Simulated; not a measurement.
# Ho2Te6, r2SCAN: a self-consistent calculation at fixed positions

Program: an electronic-structure code (development build), plane waves with its own PAW datasets. The cell matches entry 4110939 of the Crystallography Open Database, at 1.016 times its volume per atom.

## Input

Lengths are in Å, energies in eV and positions fractional. Keys for the starting density, mixing and convergence are left out.

```yaml
crystal:
  lattice:
    - [2.15483637, 12.72128682, 0.0]
    - [2.15483637, -12.72128682, 0.0]
    - [0.0, 0.0, -4.31178424]
  atoms:
    - { symbol: Ho, position: [0.17008, 0.82992, 0.75] }
    - { symbol: Ho, position: [0.82992, 0.17008, 0.25] }
    - { symbol: Te, position: [0.29455, 0.70545, 0.75] }
    - { symbol: Te, position: [0.70545, 0.29455, 0.25] }
    - { symbol: Te, position: [0.42818, 0.57182, 0.25] }
    - { symbol: Te, position: [0.57182, 0.42818, 0.75] }
    - { symbol: Te, position: [0.07172, 0.92828, 0.25] }
    - { symbol: Te, position: [0.92828, 0.07172, 0.75] }
kpoints:
  mp_grid: { grid: [4, 4, 4], shift: [0.0, 0.0, 0.0] }
magnetization:
  spin_polarized: false
scf:
  occupations: { method: fermi_dirac }
  lower_state_search: standard
hamiltonian:
  pseudopotentials: { kind: paw }
  xc: r2scan
basis:
  ecutwfc: 500
```

## Result

- Free energy: -64632.7942 eV per cell, -8079.0993 eV per atom (its zero depends on the PAW datasets)
- Energy extrapolated to zero smearing: -64632.4179 eV per cell
- Valence electrons: 138
- k-points at the start of the run: 21
- Spin: not polarised

Electrons near each atom are the smooth valence density's integral over a sphere (radii in Å: Ho 1.40, Te 1.40). The spheres may overlap, only waves up to 11 Å⁻¹ are summed, and the values aren't ionic charges.

| Atom | Electrons |
|---|---|
| Ho 1 | 18.82 |
| Ho 2 | 18.82 |
| Te 3 | 14.22 |
| Te 4 | 14.22 |
| Te 5 | 14.07 |
| Te 6 | 14.07 |
| Te 7 | 14.07 |
| Te 8 | 14.07 |

Long-wave Fourier components of the smooth valence density, as its integral over the cell times exp(-iG·r), in electrons:

| h k l | d, Å | Re | Im |
|---|---|---|---|
| 1 -1 0 | 12.721 | -9.74 | 0.00 |
| 2 -2 0 | 6.361 | -16.3 | 0.00 |
| 0 1 0 | 4.249 | 9.02 | 0.00 |
| 1 0 0 | 4.249 | 9.02 | 0.00 |
| 3 -3 0 | 4.240 | -7.94 | 0.00 |
| 1 -1 1 | 4.084 | 14.5 | 0.00 |
| 1 -1 -1 | 4.084 | -14.5 | 0.00 |
| 1 -2 0 | 3.842 | -14.1 | 0.00 |
| 2 -1 0 | 3.842 | -14.1 | 0.00 |
| 2 -2 1 | 3.569 | -7.68 | 0.00 |
| 2 -2 -1 | 3.569 | 7.68 | 0.00 |
| 3 -2 0 | 3.289 | -3.17 | 0.00 |
| 2 -3 0 | 3.289 | -3.17 | 0.00 |
| 4 -4 0 | 3.180 | -64.9 | 0.00 |

This state isn't known to be the ground state.
